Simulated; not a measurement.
# ZnHgO2, r2SCAN: a self-consistent calculation at fixed positions

Program: an electronic-structure code (development build), plane waves with its own PAW datasets. The cell is a known structure type with other elements put in, then strained and with its atoms displaced. It was generated, and needn't be a real material.

## Input

Lengths are in Å, energies in eV and positions fractional. Keys for the starting density, mixing and convergence are left out.

```yaml
crystal:
  lattice:
    - [2.870773, 1.665739, 0.062076]
    - [2.838319, -1.609958, 0.04234]
    - [0.020945, -0.032371, -5.718426]
  atoms:
    - { symbol: Zn, position: [0.991603, 0.008699, 0.995417] }
    - { symbol: Hg, position: [0.498578, 0.504736, 0.496142] }
    - { symbol: O, position: [0.327817, 0.333996, 0.2063] }
    - { symbol: O, position: [0.673762, 0.660054, 0.793274] }
kpoints:
  mp_grid: { grid: [6, 6, 3], shift: [0.0, 0.5, 0.5] }
magnetization:
  spin_polarized: false
scf:
  occupations: { method: cold, width: 0.04 }
  lower_state_search: "off"
hamiltonian:
  pseudopotentials: { kind: paw }
  xc: r2scan
basis:
  ecutwfc: 500
```

## Result

- Free energy: -18288.8642 eV per cell, -4572.2161 eV per atom (its zero depends on the PAW datasets)
- Energy extrapolated to zero smearing: -18288.8642 eV per cell
- Valence electrons: 44
- k-points at the start of the run: 54
- Spin: not polarised

Electrons near each atom are the smooth valence density's integral over a sphere (radii in Å: Zn 1.40, Hg 1.40, O 0.95). The spheres may overlap, only waves up to 11 Å⁻¹ are summed, and the values aren't ionic charges.

| Atom | Electrons |
|---|---|
| Zn 1 | 11.06 |
| Hg 2 | 18.98 |
| O 3 | 5.69 |
| O 4 | 5.69 |

Long-wave Fourier components of the smooth valence density, as its integral over the cell times exp(-iG·r), in electrons:

| h k l | d, Å | Re | Im |
|---|---|---|---|
| 0 0 1 | 5.718 | -3.60 | -0.11 |
| 1 0 0 | 2.865 | -7.82 | 0.35 |
| 0 0 2 | 2.859 | 12.7 | 1.03 |
| 1 1 0 | 2.854 | 15.6 | -0.32 |
| 0 1 0 | 2.817 | -8.13 | -0.18 |
| 1 0 -1 | 2.579 | 24.3 | -0.02 |
| 1 1 -1 | 2.569 | -10.7 | 0.15 |
| 1 0 1 | 2.544 | 10.6 | 1.01 |
| 1 1 1 | 2.539 | 2.37 | 0.26 |
| 0 1 1 | 2.530 | 10.7 | -0.41 |
| 0 1 -1 | 2.524 | 23.5 | -1.11 |
| 1 0 -2 | 2.041 | 3.82 | 0.24 |
| 1 1 -2 | 2.035 | 14.5 | -0.94 |
| 0 1 2 | 2.009 | -1.46 | -0.13 |

This state isn't known to be the ground state.
